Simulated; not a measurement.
# Os2RuTb3Ga9, a composed functional: a self-consistent calculation at fixed positions

Program: an electronic-structure code (development build), plane waves with its own PAW datasets. The cell is a crystal's, with a point defect. It was generated, and needn't be a real material.

## Input

Lengths are in Å, energies in eV and positions fractional. Keys for the starting density, mixing and convergence are left out.

```yaml
crystal:
  lattice:
    - [6.549289, -0.067062, 0.053598]
    - [-0.067062, 6.554009, 0.018075]
    - [0.053598, 0.018075, 6.381815]
  atoms:
    - { symbol: Os, position: [0.004869, 0.50205, 0.506141] }
    - { symbol: Ru, position: [0.500695, 0.001206, 0.504355] }
    - { symbol: Os, position: [0.512536, 0.494207, 0.006715] }
    - { symbol: Tb, position: [0.510156, 0.008249, 0.000215] }
    - { symbol: Tb, position: [0.00778, 0.495347, 0.995465] }
    - { symbol: Tb, position: [0.994628, 0.994679, 0.502807] }
    - { symbol: Ga, position: [0.00133, 0.008964, 0.007259] }
    - { symbol: Ga, position: [0.294737, 0.291591, 0.283261] }
    - { symbol: Ga, position: [0.708599, 0.282578, 0.289505] }
    - { symbol: Ga, position: [0.718338, 0.709569, 0.292481] }
    - { symbol: Ga, position: [0.293632, 0.709443, 0.28796] }
    - { symbol: Ga, position: [0.287053, 0.707438, 0.715966] }
    - { symbol: Ga, position: [0.719293, 0.720783, 0.716251] }
    - { symbol: Ga, position: [0.713089, 0.29452, 0.709799] }
    - { symbol: Ga, position: [0.2939, 0.30126, 0.712983] }
kpoints:
  mp_grid: { grid: [3, 3, 3], shift: [0.5, 0.0, 0.5] }
magnetization:
  spin_polarized: false
scf:
  occupations: { method: gaussian, width: 0.021 }
hamiltonian:
  pseudopotentials: { kind: paw }
  xc: { exchange: r2scan, correlation: pbe }
basis:
  ecutwfc: 500
```

## Result

- Free energy: -92645.8360 eV per cell, -6176.3891 eV per atom (its zero depends on the PAW datasets)
- Energy extrapolated to zero smearing: -92645.8351 eV per cell
- Valence electrons: 222
- k-points at the start of the run: 14
- Spin: not polarised

Electrons near each atom are the smooth valence density's integral over a sphere (radii in Å: Os 1.40, Ru 1.40, Tb 1.40, Ga 1.40). The spheres may overlap, only waves up to 11 Å⁻¹ are summed, and the values aren't ionic charges.

| Atom | Electrons |
|---|---|
| Os 1 | 14.82 |
| Ru 2 | 15.10 |
| Os 3 | 14.88 |
| Tb 4 | 16.81 |
| Tb 5 | 16.82 |
| Tb 6 | 16.80 |
| Ga 7 | 11.87 |
| Ga 8 | 12.19 |
| Ga 9 | 12.22 |
| Ga 10 | 12.13 |
| Ga 11 | 12.15 |
| Ga 12 | 12.17 |
| Ga 13 | 12.16 |
| Ga 14 | 12.22 |
| Ga 15 | 12.17 |

Long-wave Fourier components of the smooth valence density, as its integral over the cell times exp(-iG·r), in electrons:

| h k l | d, Å | Re | Im |
|---|---|---|---|
| 0 1 0 | 6.553 | -9.16 | -1.57 |
| 1 0 0 | 6.548 | -8.51 | 1.97 |
| 0 0 1 | 6.381 | -7.71 | 0.69 |
| 1 -1 0 | 4.680 | -11.7 | 0.91 |
| 1 0 1 | 4.608 | -11.3 | 1.64 |
| 0 1 1 | 4.585 | -12.6 | -3.90 |
| 1 1 0 | 4.585 | -11.6 | 5.72 |
| 0 1 -1 | 4.558 | -11.0 | -1.70 |
| 1 0 -1 | 4.532 | -11.2 | -1.72 |
| 1 -1 1 | 3.788 | 2.05 | -1.29 |
| 1 -1 -1 | 3.760 | 3.50 | 2.12 |
| 1 1 1 | 3.752 | 1.63 | -3.20 |
| 1 1 -1 | 3.696 | 2.89 | 0.52 |
| 0 2 0 | 3.276 | 10.1 | 1.30 |

This state isn't known to be the ground state.
